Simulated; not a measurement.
# Rh3CaB2, HSE06: a self-consistent calculation at fixed positions

Program: an electronic-structure code (development build), plane waves with its own PAW datasets. The cell is strained, with displaced atoms. It was generated, and needn't be a real material.

## Input

Lengths are in Å, energies in eV and positions fractional. Keys for the starting density, mixing and convergence are left out.

```yaml
crystal:
  lattice:
    - [5.306837, -0.080988, -0.051827]
    - [-2.723557, 4.711638, 0.057055]
    - [-0.027253, 0.018909, 2.88576]
  atoms:
    - { symbol: Rh, position: [0.506823, 0.038389, 0.054741] }
    - { symbol: Rh, position: [0.512673, 0.501871, 0.993566] }
    - { symbol: Rh, position: [0.971893, 0.507953, 0.032631] }
    - { symbol: Ca, position: [0.973289, 0.994, 0.509838] }
    - { symbol: B, position: [0.332873, 0.675981, 0.591082] }
    - { symbol: B, position: [0.656617, 0.301299, 0.460537] }
kpoints:
  mp_grid: { grid: [2, 2, 4], shift: [0, 0, 0] }
magnetization:
  spin_polarized: false
scf:
  occupations: { method: fermi_dirac }
hamiltonian:
  pseudopotentials: { kind: paw }
  xc: hse06
basis:
  ecutwfc: 420
```

## Result

The hybrid ran on the mesh above. Its free energy and density were then corrected to a 4×4×6 mesh, by adding the change that a PBE run showed between the two meshes.

- Free energy: -21345.5472 eV per cell, -3557.5912 eV per atom (its zero depends on the PAW datasets)
- Valence electrons: 67
- k-points at the start of the run: 12
- Spin: not polarised

Electrons near each atom are the smooth valence density's integral over a sphere (radii in Å: Rh 1.40, Ca 1.40, B 1.15). The spheres may overlap, only waves up to 11 Å⁻¹ are summed, and the values aren't ionic charges.

| Atom | Electrons |
|---|---|
| Rh 1 | 17.29 |
| Rh 2 | 16.93 |
| Rh 3 | 17.06 |
| Ca 4 | 8.67 |
| B 5 | 3.08 |
| B 6 | 4.24 |

Long-wave Fourier components of the smooth valence density, as its integral over the cell times exp(-iG·r), in electrons:

| h k l | d, Å | Re | Im |
|---|---|---|---|
| 1 -1 0 | 4.673 | -8.36 | -5.76 |
| 0 1 0 | 4.669 | -8.42 | -2.33 |
| 1 0 0 | 4.554 | -8.83 | 5.32 |
| 0 0 1 | 2.885 | 22.5 | -4.53 |
| 1 -2 0 | 2.721 | -2.07 | -0.86 |
| 2 -1 0 | 2.652 | -2.00 | 0.53 |
| 1 1 0 | 2.650 | -2.30 | 1.92 |
| 1 -1 -1 | 2.481 | -9.78 | -10.0 |
| 0 1 1 | 2.469 | -14.8 | -2.78 |
| 1 0 -1 | 2.448 | -13.2 | 0.67 |
| 0 1 -1 | 2.441 | -11.9 | -0.08 |
| 1 -1 1 | 2.430 | -12.8 | 0.56 |
| 1 0 1 | 2.426 | -11.1 | 2.70 |
| 2 -2 0 | 2.337 | 26.9 | 6.94 |

This state isn't known to be the ground state.
